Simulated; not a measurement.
# Ag2Al2S4, a composed functional: a self-consistent calculation at fixed positions

Program: an electronic-structure code (development build), plane waves with its own PAW datasets. The cell is strained, with displaced atoms. It was generated, and needn't be a real material.

## Input

Lengths are in Å, energies in eV and positions fractional. Keys for the starting density, mixing and convergence are left out.

```yaml
crystal:
  lattice:
    - [0.016997, 5.527766, 7.0e-05]
    - [5.530126, 0.016997, 0.075411]
    - [2.705632, 2.772319, -4.881936]
  atoms:
    - { symbol: Ag, position: [0.99608, 0.018485, 0.992851] }
    - { symbol: Ag, position: [0.743712, 0.263922, 0.50175] }
    - { symbol: Al, position: [0.497496, 0.483805, 0.000844] }
    - { symbol: Al, position: [0.244546, 0.752406, 0.492041] }
    - { symbol: S, position: [0.379548, 0.408082, 0.755897] }
    - { symbol: S, position: [0.558383, 0.12903, 0.259255] }
    - { symbol: S, position: [0.897476, 0.820348, 0.724784] }
    - { symbol: S, position: [0.191917, 0.612756, 0.252768] }
kpoints:
  mp_grid: { grid: [4, 4, 4], shift: [0.5, 0.5, 0.0] }
magnetization:
  spin_polarized: false
scf:
  occupations: { method: fermi_dirac, width: 0.0472 }
  lower_state_search: "off"
hamiltonian:
  pseudopotentials: { kind: paw }
  xc: { exchange: slater, correlation: pbe }
basis:
  ecutwfc: 420
```

## Result

- Free energy: -19225.0591 eV per cell, -2403.1324 eV per atom (its zero depends on the PAW datasets)
- Energy extrapolated to zero smearing: -19225.0591 eV per cell
- Valence electrons: 68
- k-points at the start of the run: 32
- Spin: not polarised

Electrons near each atom are the smooth valence density's integral over a sphere (radii in Å: Ag 1.40, Al 1.40, S 1.32). The spheres may overlap, only waves up to 11 Å⁻¹ are summed, and the values aren't ionic charges.

| Atom | Electrons |
|---|---|
| Ag 1 | 18.07 |
| Ag 2 | 18.16 |
| Al 3 | 3.10 |
| Al 4 | 3.22 |
| S 5 | 5.62 |
| S 6 | 5.59 |
| S 7 | 5.56 |
| S 8 | 5.59 |

Long-wave Fourier components of the smooth valence density, as the integral over the cell of the density times exp(-iG·r), in electrons:

| h k l | d, Å | Re | Im |
|---|---|---|---|
| 0 0 1 | 4.918 | -0.88 | 0.76 |
| 0 1 0 | 4.877 | 10.9 | -15.2 |
| 1 0 1 | 4.819 | 12.1 | -11.1 |
| 1 0 0 | 4.819 | 11.7 | 11.9 |
| 0 1 1 | 4.764 | 13.6 | 11.0 |
| 1 1 1 | 3.921 | -0.05 | -0.17 |
| 1 -1 0 | 3.897 | 0.29 | -0.87 |
| 1 1 0 | 3.095 | 26.7 | 8.82 |
| 1 -1 1 | 3.084 | 27.2 | 14.1 |
| 1 1 2 | 3.037 | 26.6 | -10.6 |
| 1 -1 -1 | 3.026 | 25.1 | -6.34 |
| 0 1 -1 | 2.855 | 13.3 | 10.2 |
| 1 0 2 | 2.820 | 13.3 | 13.7 |
| 1 0 -1 | 2.820 | 13.2 | -13.8 |

This state isn't known to be the ground state.
